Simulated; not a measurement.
# CrO3K, r2SCANh: a self-consistent calculation at fixed positions

Program: an electronic-structure code (development build), plane waves with its own PAW datasets. The cell is a known structure type with other elements put in, at an estimated volume. It was generated, and needn't be a real material.

## Input

Lengths are in Å, energies in eV and positions fractional. Keys for the starting density, mixing and convergence are left out.

```yaml
crystal:
  lattice:
    - [4.003019, 0.0, 0.0]
    - [0.0, 4.003019, 0.0]
    - [0.0, 0.0, 4.003019]
  atoms:
    - { symbol: Cr, position: [0.5, 0.5, 0.5], spin: 3.0 }
    - { symbol: O, position: [0.5, 0.5, 0.0], spin: 0.0 }
    - { symbol: O, position: [0.0, 0.5, 0.5], spin: 0.0 }
    - { symbol: O, position: [0.5, 0.0, 0.5], spin: 0.0 }
    - { symbol: K, position: [0.0, 0.0, 0.0], spin: 0.0 }
kpoints:
  mp_grid: { grid: [3, 3, 3], shift: [0, 0, 0] }
magnetization:
  spin_polarized: true
scf:
  occupations: { method: fermi_dirac, width: 0.0116 }
hamiltonian:
  pseudopotentials: { kind: paw }
  xc: r2scanh
basis:
  ecutwfc: 500
```

## Result

The hybrid ran on the mesh above. Its free energy and density were then corrected to a 5×5×5 mesh, by adding the change that an r2SCAN run showed between the two meshes.

- Free energy: -6629.5907 eV per cell, -1325.9181 eV per atom (its zero depends on the PAW datasets)
- Valence electrons: 41
- Spin: collinear
- Total spin moment of the cell: about 1.0 μB

Electrons near each atom are the smooth valence density's integral over a sphere (radii in Å: Cr 1.40, O 0.95, K 1.40). The spheres may overlap, only waves up to 11 Å⁻¹ are summed, and the values aren't ionic charges. The spin moments are the program's own, from other spheres that don't overlap.

| Atom | Electrons | Spin moment, μB |
|---|---|---|
| Cr 1 | 13.70 | 2.07 |
| O 2 | 5.58 | -0.43 |
| O 3 | 5.58 | -0.43 |
| O 4 | 5.58 | -0.43 |
| K 5 | 7.90 | 0.00 |

Long-wave Fourier components of the smooth valence density, as its integral over the cell times exp(-iG·r), in electrons:

| h k l | d, Å | Re | Im |
|---|---|---|---|
| 0 0 1 | 4.003 | -9.46 | 0.00 |
| 0 1 0 | 4.003 | -9.46 | 0.00 |
| 1 0 0 | 4.003 | -9.46 | 0.00 |
| 0 1 1 | 2.831 | 9.25 | 0.00 |
| 0 1 -1 | 2.831 | 9.22 | 0.00 |
| 1 0 1 | 2.831 | 9.22 | 0.00 |
| 1 0 -1 | 2.831 | 9.25 | 0.00 |
| 1 1 0 | 2.831 | 9.22 | 0.00 |
| 1 -1 0 | 2.831 | 9.25 | 0.00 |
| 1 1 1 | 2.311 | 6.93 | 0.00 |
| 1 1 -1 | 2.311 | 6.93 | 0.00 |
| 1 -1 1 | 2.311 | 6.93 | 0.00 |
| 1 -1 -1 | 2.311 | 6.98 | 0.00 |
| 0 0 2 | 2.002 | 18.4 | 0.00 |

This state isn't known to be the ground state. A hybrid can settle in a wrong state on a partly filled d or f shell, so these values are doubtful.
